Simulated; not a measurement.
# Tl2S4Cr2, r2SCAN: a self-consistent calculation at fixed positions

Program: an electronic-structure code (development build), plane waves with its own PAW datasets. The cell is a slab in vacuum. It was generated, and needn't be a real material.

## Input

Lengths are in Å, energies in eV and positions fractional. Keys for the starting density, mixing and convergence are left out.

```yaml
crystal:
  lattice:
    - [7.673438, 0.0, 0.0]
    - [0.88281, -3.503003, 0.0]
    - [0.0, 0.0, 22.00963764]
  atoms:
    - { symbol: Tl, position: [0.470034, 0.683521, 0.41292464] }
    - { symbol: Tl, position: [0.437238, 0.216838, 0.55007714] }
    - { symbol: S, position: [0.137705, 0.350903, 0.43807901] }
    - { symbol: S, position: [0.08292, 0.903421, 0.58023319] }
    - { symbol: Cr, position: [0.979919, 0.919299, 0.38619446] }
    - { symbol: Cr, position: [0.911663, 0.479324, 0.52508308] }
    - { symbol: S, position: [0.772238, 0.030441, 0.47279878] }
    - { symbol: S, position: [0.729209, 0.582698, 0.61380555] }
kpoints:
  mp_grid: { grid: [3, 5, 1], shift: [0.0, 0.0, 0.0] }
magnetization:
  spin_polarized: false
scf:
  occupations: { method: gaussian, width: 0.1596 }
  lower_state_search: "off"
hamiltonian:
  pseudopotentials: { kind: paw }
  xc: r2scan
efield:
  axis: 3
  dipole_correction: true
basis:
  ecutwfc: 500
```

## Result

- Free energy: -33302.7493 eV per cell, -4162.8437 eV per atom (its zero depends on the PAW datasets)
- Energy extrapolated to zero smearing: -33302.6510 eV per cell
- Valence electrons: 78
- k-points at the start of the run: 8
- Spin: not polarised

Electrons near each atom are the smooth valence density's integral over a sphere (radii in Å: Tl 1.40, S 1.32, Cr 1.40). The spheres may overlap, only waves up to 11 Å⁻¹ are summed, and the values aren't ionic charges.

| Atom | Electrons |
|---|---|
| Tl 1 | 11.17 |
| Tl 2 | 11.15 |
| S 3 | 5.30 |
| S 4 | 5.12 |
| Cr 5 | 12.97 |
| Cr 6 | 13.26 |
| S 7 | 5.40 |
| S 8 | 5.04 |

Long-wave Fourier components of the smooth valence density, as its integral over the cell times exp(-iG·r), in electrons:

| h k l | d, Å | Re | Im |
|---|---|---|---|
| 0 0 1 | 22.010 | -68.2 | -6.04 |
| 0 0 2 | 11.005 | 43.4 | 8.26 |
| 1 0 0 | 7.441 | 10.0 | 5.67 |
| 0 0 3 | 7.337 | -14.5 | -4.92 |
| 1 0 1 | 7.049 | -10.8 | -8.64 |
| 1 0 -1 | 7.049 | -5.66 | -1.24 |
| 1 0 2 | 6.164 | 7.60 | 8.26 |
| 1 0 -2 | 6.164 | 0.27 | -1.40 |
| 0 0 4 | 5.502 | -7.51 | -2.92 |
| 1 0 3 | 5.224 | -2.93 | -5.16 |
| 1 0 -3 | 5.224 | 2.83 | -0.03 |
| 1 0 4 | 4.424 | 0.03 | 1.71 |
| 1 0 -4 | 4.424 | -1.85 | 5.19 |
| 0 0 5 | 4.402 | 16.9 | 12.1 |

This state isn't known to be the ground state.
